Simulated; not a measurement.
# S8Tl4Au2P2, r2SCAN: a self-consistent calculation at fixed positions

Program: an electronic-structure code (development build), plane waves with its own PAW datasets. The cell is strained, with displaced atoms. It was generated, and needn't be a real material.

## Input

Lengths are in Å, energies in eV and positions fractional. Keys for the starting density, mixing and convergence are left out.

```yaml
crystal:
  lattice:
    - [6.622186, -0.028562, 0.090535]
    - [-0.029491, 6.61655, 0.113132]
    - [-0.502647, 0.158322, 9.034381]
  atoms:
    - { symbol: S, position: [0.851289, 0.475681, 0.225229] }
    - { symbol: S, position: [0.117937, 0.988637, 0.767176] }
    - { symbol: S, position: [0.152503, 0.499182, 0.763331] }
    - { symbol: S, position: [0.885105, 0.999986, 0.24531] }
    - { symbol: Tl, position: [0.41497, 0.253914, 0.166703] }
    - { symbol: Tl, position: [0.56109, 0.77597, 0.857073] }
    - { symbol: S, position: [0.311694, 0.249108, 0.524254] }
    - { symbol: S, position: [0.68719, 0.75587, 0.476219] }
    - { symbol: Au, position: [0.006592, 0.449274, 0.990954] }
    - { symbol: Au, position: [0.017173, 0.980841, 0.00185] }
    - { symbol: P, position: [0.271527, 0.246323, 0.751661] }
    - { symbol: P, position: [0.70713, 0.772321, 0.257011] }
    - { symbol: Tl, position: [0.804497, 0.240573, 0.539091] }
    - { symbol: Tl, position: [0.222397, 0.760837, 0.44741] }
    - { symbol: S, position: [0.526279, 0.241877, 0.849117] }
    - { symbol: S, position: [0.451534, 0.767591, 0.149112] }
kpoints:
  mp_grid: { grid: [3, 3, 2], shift: [0.0, 0.5, 0.5] }
magnetization:
  spin_polarized: false
scf:
  occupations: { method: cold, width: 0.2298 }
  lower_state_search: "off"
hamiltonian:
  pseudopotentials: { kind: paw }
  xc: r2scan
basis:
  ecutwfc: 500
```

## Result

- Free energy: -80930.9965 eV per cell, -5058.1873 eV per atom (its zero depends on the PAW datasets)
- Energy extrapolated to zero smearing: -80930.9965 eV per cell
- Valence electrons: 148
- k-points at the start of the run: 9
- Spin: not polarised

Electrons near each atom are the smooth valence density's integral over a sphere (radii in Å: S 1.32, Tl 1.40, Au 1.40, P 1.39). The spheres may overlap, only waves up to 11 Å⁻¹ are summed, and the values aren't ionic charges.

| Atom | Electrons |
|---|---|
| S 1 | 5.36 |
| S 2 | 5.68 |
| S 3 | 5.78 |
| S 4 | 5.67 |
| Tl 5 | 11.15 |
| Tl 6 | 11.18 |
| S 7 | 5.41 |
| S 8 | 5.49 |
| Au 9 | 17.88 |
| Au 10 | 17.94 |
| P 11 | 6.34 |
| P 12 | 5.95 |
| Tl 13 | 11.14 |
| Tl 14 | 11.15 |
| S 15 | 5.67 |
| S 16 | 5.61 |

Long-wave Fourier components of the smooth valence density, as the integral over the cell of the density times exp(-iG·r), in electrons:

| h k l | d, Å | Re | Im |
|---|---|---|---|
| 0 0 1 | 9.036 | 23.7 | -1.07 |
| 1 0 0 | 6.617 | 17.8 | -5.46 |
| 0 1 0 | 6.613 | 5.31 | -4.03 |
| 1 0 -1 | 5.448 | 9.27 | -4.25 |
| 0 1 1 | 5.427 | 4.36 | -2.25 |
| 0 1 -1 | 5.251 | -3.96 | -1.57 |
| 1 0 1 | 5.236 | 22.5 | -1.64 |
| 1 -1 0 | 4.694 | 1.40 | 5.46 |
| 1 1 0 | 4.661 | -1.15 | -5.49 |
| 0 0 2 | 4.518 | 22.5 | 4.14 |
| 1 -1 -1 | 4.261 | 19.8 | 3.03 |
| 1 1 -1 | 4.151 | -18.5 | -1.41 |
| 1 1 1 | 4.134 | -8.30 | -5.84 |
| 1 -1 1 | 4.077 | 3.64 | -0.15 |

This state isn't known to be the ground state.
